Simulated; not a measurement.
# CdCl3, a composed functional: a self-consistent calculation at fixed positions

Program: an electronic-structure code (development build), plane waves with its own PAW datasets. The cell is a known structure type with other elements put in, at an estimated volume. It was generated, and needn't be a real material.

## Input

Lengths are in Å, energies in eV and positions fractional. Keys for the starting density, mixing and convergence are left out.

```yaml
crystal:
  lattice:
    - [4.763449, 0.0, 0.0]
    - [0.0, 4.763449, 0.0]
    - [0.0, 0.0, 4.763449]
  atoms:
    - { symbol: Cd, position: [0.0, 0.0, 0.0] }
    - { symbol: Cl, position: [0.0, 0.5, 0.5] }
    - { symbol: Cl, position: [0.5, 0.0, 0.5] }
    - { symbol: Cl, position: [0.5, 0.5, 0.0] }
kpoints:
  mp_grid: { grid: [4, 4, 4], shift: [0.0, 0.0, 0.0] }
magnetization:
  spin_polarized: false
scf:
  occupations: { method: fermi_dirac, width: 0.1121 }
  lower_state_search: "off"
hamiltonian:
  pseudopotentials: { kind: paw }
  xc: { exchange: r2scan, correlation: pbe }
basis:
  ecutwfc: 500
```

## Result

- Free energy: -11519.0365 eV per cell, -2879.7591 eV per atom (its zero depends on the PAW datasets)
- Energy extrapolated to zero smearing: -11518.9254 eV per cell
- Valence electrons: 41
- k-points at the start of the run: 10
- Spin: not polarised

Electrons near each atom are the smooth valence density's integral over a sphere (radii in Å: Cd 1.40, Cl 1.28). The spheres may overlap, only waves up to 11 Å⁻¹ are summed, and the values aren't ionic charges.

| Atom | Electrons |
|---|---|
| Cd 1 | 18.09 |
| Cl 2 | 6.05 |
| Cl 3 | 6.05 |
| Cl 4 | 6.05 |

Long-wave Fourier components of the smooth valence density, as its integral over the cell times exp(-iG·r), in electrons:

| h k l | d, Å | Re | Im |
|---|---|---|---|
| 0 0 1 | 4.763 | 11.0 | 0.00 |
| 0 1 0 | 4.763 | 11.0 | 0.00 |
| 1 0 0 | 4.763 | 11.0 | 0.00 |
| 0 1 1 | 3.368 | 10.2 | 0.00 |
| 0 1 -1 | 3.368 | 10.2 | 0.00 |
| 1 0 1 | 3.368 | 10.2 | 0.00 |
| 1 0 -1 | 3.368 | 10.2 | 0.00 |
| 1 1 0 | 3.368 | 10.2 | 0.00 |
| 1 -1 0 | 3.368 | 10.2 | 0.00 |
| 1 1 1 | 2.750 | 21.7 | 0.00 |
| 1 1 -1 | 2.750 | 21.7 | 0.00 |
| 1 -1 1 | 2.750 | 21.7 | 0.00 |
| 1 -1 -1 | 2.750 | 21.7 | 0.00 |
| 0 0 2 | 2.382 | 18.0 | 0.00 |

This state isn't known to be the ground state.
